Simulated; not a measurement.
# SeRb2Cl6, r2SCAN: a self-consistent calculation at fixed positions

Program: an electronic-structure code (development build), plane waves with its own PAW datasets. The cell matches entry 1010186 of the Crystallography Open Database, at 1.013 times its volume per atom.

## Input

Lengths are in Å, energies in eV and positions fractional. Keys for the starting density, mixing and convergence are left out.

```yaml
crystal:
  lattice:
    - [0.0, 5.01119697, 5.01119697]
    - [5.01119697, 0.0, 5.01119697]
    - [5.01119697, 5.01119697, 0.0]
  atoms:
    - { symbol: Se, position: [0.0, 0.0, 0.0] }
    - { symbol: Rb, position: [0.25, 0.25, 0.25] }
    - { symbol: Rb, position: [0.75, 0.75, 0.75] }
    - { symbol: Cl, position: [0.76, 0.24, 0.24] }
    - { symbol: Cl, position: [0.24, 0.76, 0.24] }
    - { symbol: Cl, position: [0.24, 0.76, 0.76] }
    - { symbol: Cl, position: [0.76, 0.24, 0.76] }
    - { symbol: Cl, position: [0.24, 0.24, 0.76] }
    - { symbol: Cl, position: [0.76, 0.76, 0.24] }
kpoints:
  mp_grid: { grid: [3, 3, 3], shift: [0.0, 0.0, 0.0] }
magnetization:
  spin_polarized: false
scf:
  occupations: { method: fermi_dirac }
  lower_state_search: "off"
hamiltonian:
  pseudopotentials: { kind: paw }
  xc: r2scan
basis:
  ecutwfc: 500
```

## Result

- Free energy: -18547.1561 eV per cell, -2060.7951 eV per atom (its zero depends on the PAW datasets)
- Energy extrapolated to zero smearing: -18547.1561 eV per cell
- Valence electrons: 76
- k-points at the start of the run: 4
- Spin: not polarised

Electrons near each atom are the smooth valence density's integral over a sphere (radii in Å: Se 1.40, Rb 1.40, Cl 1.28). The spheres may overlap, only waves up to 11 Å⁻¹ are summed, and the values aren't ionic charges.

| Atom | Electrons |
|---|---|
| Se 1 | 14.85 |
| Rb 2 | 7.46 |
| Rb 3 | 7.46 |
| Cl 4 | 6.19 |
| Cl 5 | 6.19 |
| Cl 6 | 6.19 |
| Cl 7 | 6.19 |
| Cl 8 | 6.19 |
| Cl 9 | 6.19 |

Long-wave Fourier components of the smooth valence density, as its integral over the cell times exp(-iG·r), in electrons:

| h k l | d, Å | Re | Im |
|---|---|---|---|
| 0 0 1 | 5.786 | 16.1 | 0.00 |
| 0 1 0 | 5.786 | 16.1 | 0.00 |
| 1 0 0 | 5.786 | 16.1 | 0.00 |
| 1 1 1 | 5.786 | 16.1 | 0.00 |
| 0 1 1 | 5.011 | 11.4 | 0.00 |
| 1 0 1 | 5.011 | 11.4 | 0.00 |
| 1 1 0 | 5.011 | 11.4 | 0.00 |
| 0 1 -1 | 3.543 | 13.1 | 0.00 |
| 1 0 -1 | 3.543 | 13.1 | 0.00 |
| 1 1 2 | 3.543 | 13.1 | 0.00 |
| 1 2 1 | 3.543 | 13.1 | 0.00 |
| 1 -1 0 | 3.543 | 13.1 | 0.00 |
| 2 1 1 | 3.543 | 13.1 | 0.00 |
| 0 1 2 | 3.022 | 10.2 | 0.00 |

This state isn't known to be the ground state.
